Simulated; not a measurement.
# Br8Mo2Hg2, PBE: a self-consistent calculation at fixed positions

Program: an electronic-structure code (development build), plane waves with its own PAW datasets. The cell is a known structure type with other elements put in, then strained and with its atoms displaced. It was generated, and needn't be a real material.

## Input

Lengths are in Å, energies in eV and positions fractional. Keys for the starting density, mixing and convergence are left out.

```yaml
crystal:
  lattice:
    - [0.008916, 8.033373, -0.039217]
    - [7.537066, -4.00838, 0.044882]
    - [2.589915, 0.033767, -6.27544]
  atoms:
    - { symbol: Br, position: [0.187856, 0.180266, 0.975448] }
    - { symbol: Br, position: [0.987887, 0.7986, 0.533979] }
    - { symbol: Br, position: [0.804695, 0.800763, 0.017492] }
    - { symbol: Br, position: [0.013223, 0.203074, 0.464997] }
    - { symbol: Br, position: [0.487726, 0.232382, 0.531485] }
    - { symbol: Br, position: [0.256222, 0.768051, 0.972167] }
    - { symbol: Br, position: [0.525134, 0.766366, 0.473238] }
    - { symbol: Br, position: [0.76, 0.242718, 0.021849] }
    - { symbol: Mo, position: [0.191203, 0.995954, 0.766046] }
    - { symbol: Mo, position: [0.810471, 0.002191, 0.257077] }
    - { symbol: Hg, position: [0.512289, 0.511339, 0.998878] }
    - { symbol: Hg, position: [0.02365, 0.503858, 0.480431] }
kpoints:
  mp_grid: { grid: [3, 3, 3], shift: [0.5, 0.5, 0.0] }
magnetization:
  spin_polarized: false
scf:
  occupations: { method: fermi_dirac }
  lower_state_search: "off"
hamiltonian:
  pseudopotentials: { kind: paw }
  xc: pbe
basis:
  ecutwfc: 420
```

## Result

- Free energy: -59805.9289 eV per cell, -4983.8274 eV per atom (its zero depends on the PAW datasets)
- Energy extrapolated to zero smearing: -59805.6985 eV per cell
- Valence electrons: 124
- k-points at the start of the run: 14
- Spin: not polarised

Electrons near each atom are the smooth valence density's integral over a sphere (radii in Å: Br 1.40, Mo 1.40, Hg 1.40). The spheres may overlap, only waves up to 11 Å⁻¹ are summed, and the values aren't ionic charges.

| Atom | Electrons |
|---|---|
| Br 1 | 6.12 |
| Br 2 | 6.06 |
| Br 3 | 6.12 |
| Br 4 | 6.13 |
| Br 5 | 6.13 |
| Br 6 | 6.19 |
| Br 7 | 6.20 |
| Br 8 | 6.13 |
| Mo 9 | 12.69 |
| Mo 10 | 12.65 |
| Hg 11 | 18.54 |
| Hg 12 | 18.52 |

Long-wave Fourier components of the smooth valence density, as its integral over the cell times exp(-iG·r), in electrons:

| h k l | d, Å | Re | Im |
|---|---|---|---|
| 0 1 0 | 6.981 | -1.54 | 2.04 |
| 1 -1 0 | 6.968 | 13.1 | 1.75 |
| 1 0 0 | 6.958 | 13.1 | -0.77 |
| 0 0 1 | 6.284 | 1.01 | -1.49 |
| 0 1 1 | 5.914 | 0.06 | 3.25 |
| 1 0 1 | 5.201 | -5.98 | -0.41 |
| 1 -1 -1 | 5.151 | 4.63 | -5.71 |
| 1 -1 1 | 4.297 | 50.5 | -1.80 |
| 1 0 -1 | 4.264 | -48.1 | 4.19 |
| 1 1 1 | 4.055 | 48.2 | -5.38 |
| 1 -2 -1 | 4.035 | -47.2 | 1.22 |
| 1 -2 0 | 4.030 | 9.88 | -3.44 |
| 1 1 0 | 4.024 | 9.67 | -0.70 |
| 2 -1 0 | 4.016 | -39.6 | 5.68 |

This state isn't known to be the ground state.
